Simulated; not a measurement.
# Y4As4Ge2Hf2S2, PBE: a self-consistent calculation at fixed positions

Program: an electronic-structure code (development build), plane waves with its own PAW datasets. The cell is a stack of two films. It was generated, and needn't be a real material.

## Input

Lengths are in Å, energies in eV and positions fractional. Keys for the starting density, mixing and convergence are left out.

```yaml
crystal:
  lattice:
    - [3.952967, -0.019346, -0.027212]
    - [-1.086993, 7.58302, -0.000124]
    - [-0.081816, -0.011562, 11.906545]
  atoms:
    - { symbol: "Y", position: [0.513555, 0.368962, 0.044612] }
    - { symbol: "Y", position: [0.326243, 0.822186, 0.19354] }
    - { symbol: "Y", position: [0.96312, 0.290948, 0.347924] }
    - { symbol: "Y", position: [0.741511, 0.752104, 0.459523] }
    - { symbol: As, position: [0.917537, 0.092351, 0.114048] }
    - { symbol: As, position: [0.667089, 0.55994, 0.267912] }
    - { symbol: As, position: [0.40764, 0.032431, 0.406085] }
    - { symbol: As, position: [0.135072, 0.475222, 0.54675] }
    - { symbol: Ge, position: [0.511641, 0.917039, 0.880712] }
    - { symbol: Ge, position: [0.959006, 0.930025, 0.706009] }
    - { symbol: Hf, position: [0.558424, 0.617806, 0.729065] }
    - { symbol: Hf, position: [0.975188, 0.202645, 0.874928] }
    - { symbol: S, position: [0.482776, 0.297341, 0.71945] }
    - { symbol: S, position: [0.000154, 0.521132, 0.867511] }
kpoints:
  mp_grid: { grid: [5, 3, 2], shift: [0.0, 0.5, 0.5] }
magnetization:
  spin_polarized: false
scf:
  occupations: { method: methfessel_paxton, width: 0.0142 }
  lower_state_search: "off"
hamiltonian:
  pseudopotentials: { kind: paw }
  xc: pbe
basis:
  ecutwfc: 420
```

## Result

- Free energy: -76665.9977 eV per cell, -5476.1427 eV per atom (its zero depends on the PAW datasets)
- Energy extrapolated to zero smearing: -76665.9977 eV per cell
- Valence electrons: 196
- k-points at the start of the run: 15
- Spin: not polarised

Electrons near each atom are the smooth valence density's integral over a sphere (radii in Å: Y 1.40, As 1.40, Ge 1.40, Hf 1.40, S 1.32). The spheres may overlap, only waves up to 11 Å⁻¹ are summed, and the values aren't ionic charges.

| Atom | Electrons |
|---|---|
| Y 1 | 8.84 |
| Y 2 | 8.80 |
| Y 3 | 8.87 |
| Y 4 | 8.88 |
| As 5 | 14.06 |
| As 6 | 14.28 |
| As 7 | 14.13 |
| As 8 | 14.00 |
| Ge 9 | 12.79 |
| Ge 10 | 12.76 |
| Hf 11 | 23.93 |
| Hf 12 | 24.04 |
| S 13 | 5.33 |
| S 14 | 5.47 |

Long-wave Fourier components of the smooth valence density, as its integral over the cell times exp(-iG·r), in electrons:

| h k l | d, Å | Re | Im |
|---|---|---|---|
| 0 0 1 | 11.906 | 4.24 | 23.4 |
| 0 1 0 | 7.578 | -0.26 | -4.84 |
| 0 1 -1 | 6.399 | 22.5 | -17.2 |
| 0 1 1 | 6.387 | 12.5 | -27.6 |
| 0 0 2 | 5.953 | -26.5 | 22.9 |
| 0 1 -2 | 4.686 | -7.43 | -38.2 |
| 0 1 2 | 4.676 | 26.6 | -7.60 |
| 0 0 3 | 3.969 | -13.8 | -13.5 |
| 1 0 0 | 3.910 | -0.60 | 17.3 |
| 0 2 0 | 3.789 | 16.0 | -16.5 |
| 1 0 -1 | 3.730 | 8.57 | 5.57 |
| 1 -1 0 | 3.703 | 21.3 | 32.6 |
| 1 0 1 | 3.700 | 5.09 | 12.8 |
| 0 2 -1 | 3.612 | -18.0 | 1.61 |

This state isn't known to be the ground state.
